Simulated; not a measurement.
# F2O4S2Rb2Se, r2SCAN: a self-consistent calculation at fixed positions

Program: an electronic-structure code (development build), plane waves with its own PAW datasets. The cell is a crystal's, with a point defect. It was generated, and needn't be a real material.

## Input

Lengths are in Å, energies in eV and positions fractional. Keys for the starting density, mixing and convergence are left out.

```yaml
crystal:
  lattice:
    - [7.565859, -0.044145, -0.027723]
    - [-0.036267, 6.213606, -0.013999]
    - [-1.504112, -0.002359, 4.877756]
  atoms:
    - { symbol: F, position: [0.875132, 0.257717, 0.754381] }
    - { symbol: F, position: [0.105781, 0.759522, 0.213752] }
    - { symbol: O, position: [0.724428, 0.013557, 0.356934] }
    - { symbol: O, position: [0.316227, 0.504451, 0.72789] }
    - { symbol: O, position: [0.29671, 0.951309, 0.695639] }
    - { symbol: O, position: [0.698022, 0.485477, 0.344684] }
    - { symbol: S, position: [0.833631, 0.236433, 0.433487] }
    - { symbol: S, position: [0.186837, 0.737186, 0.626983] }
    - { symbol: Rb, position: [0.28464, 0.246972, 0.16574] }
    - { symbol: Rb, position: [0.706933, 0.787231, 0.837628] }
    - { symbol: Se, position: [0.410795, 0.749079, 0.299011] }
kpoints:
  mp_grid: { grid: [3, 3, 4], shift: [0.0, 0.0, 0.0] }
magnetization:
  spin_polarized: false
scf:
  occupations: { method: tetrahedron }
  lower_state_search: "off"
hamiltonian:
  pseudopotentials: { kind: paw }
  xc: r2scan
basis:
  ecutwfc: 500
```

## Result

- Free energy: -17734.2785 eV per cell, -1612.2071 eV per atom (its zero depends on the PAW datasets)
- Valence electrons: 84
- k-points at the start of the run: 19
- Spin: not polarised

Electrons near each atom are the smooth valence density's integral over a sphere (radii in Å: F 0.96, O 0.95, S 1.32, Rb 1.40, Se 1.40). The spheres may overlap, only waves up to 11 Å⁻¹ are summed, and the values aren't ionic charges.

| Atom | Electrons |
|---|---|
| F 1 | 6.83 |
| F 2 | 6.65 |
| O 3 | 5.72 |
| O 4 | 5.55 |
| O 5 | 5.76 |
| O 6 | 5.50 |
| S 7 | 6.78 |
| S 8 | 6.27 |
| Rb 9 | 7.47 |
| Rb 10 | 7.48 |
| Se 11 | 14.81 |

Long-wave Fourier components of the smooth valence density, as its integral over the cell times exp(-iG·r), in electrons:

| h k l | d, Å | Re | Im |
|---|---|---|---|
| 1 0 0 | 7.221 | -8.66 | -7.36 |
| 0 1 0 | 6.213 | 1.39 | 15.2 |
| 0 0 1 | 4.872 | -11.5 | -9.99 |
| 1 0 -1 | 4.748 | 5.86 | -11.9 |
| 1 -1 0 | 4.739 | -11.7 | 13.6 |
| 1 1 0 | 4.681 | 14.4 | -10.2 |
| 0 1 -1 | 3.842 | -8.86 | -1.63 |
| 0 1 1 | 3.825 | 7.92 | -1.95 |
| 1 -1 -1 | 3.780 | 13.0 | -6.74 |
| 1 1 -1 | 3.766 | -10.8 | 9.76 |
| 2 0 0 | 3.611 | -21.7 | 13.0 |
| 1 0 1 | 3.575 | 0.21 | 5.29 |
| 2 0 -1 | 3.431 | 7.63 | 2.85 |
| 2 -1 0 | 3.139 | -9.40 | -6.04 |

This state isn't known to be the ground state.
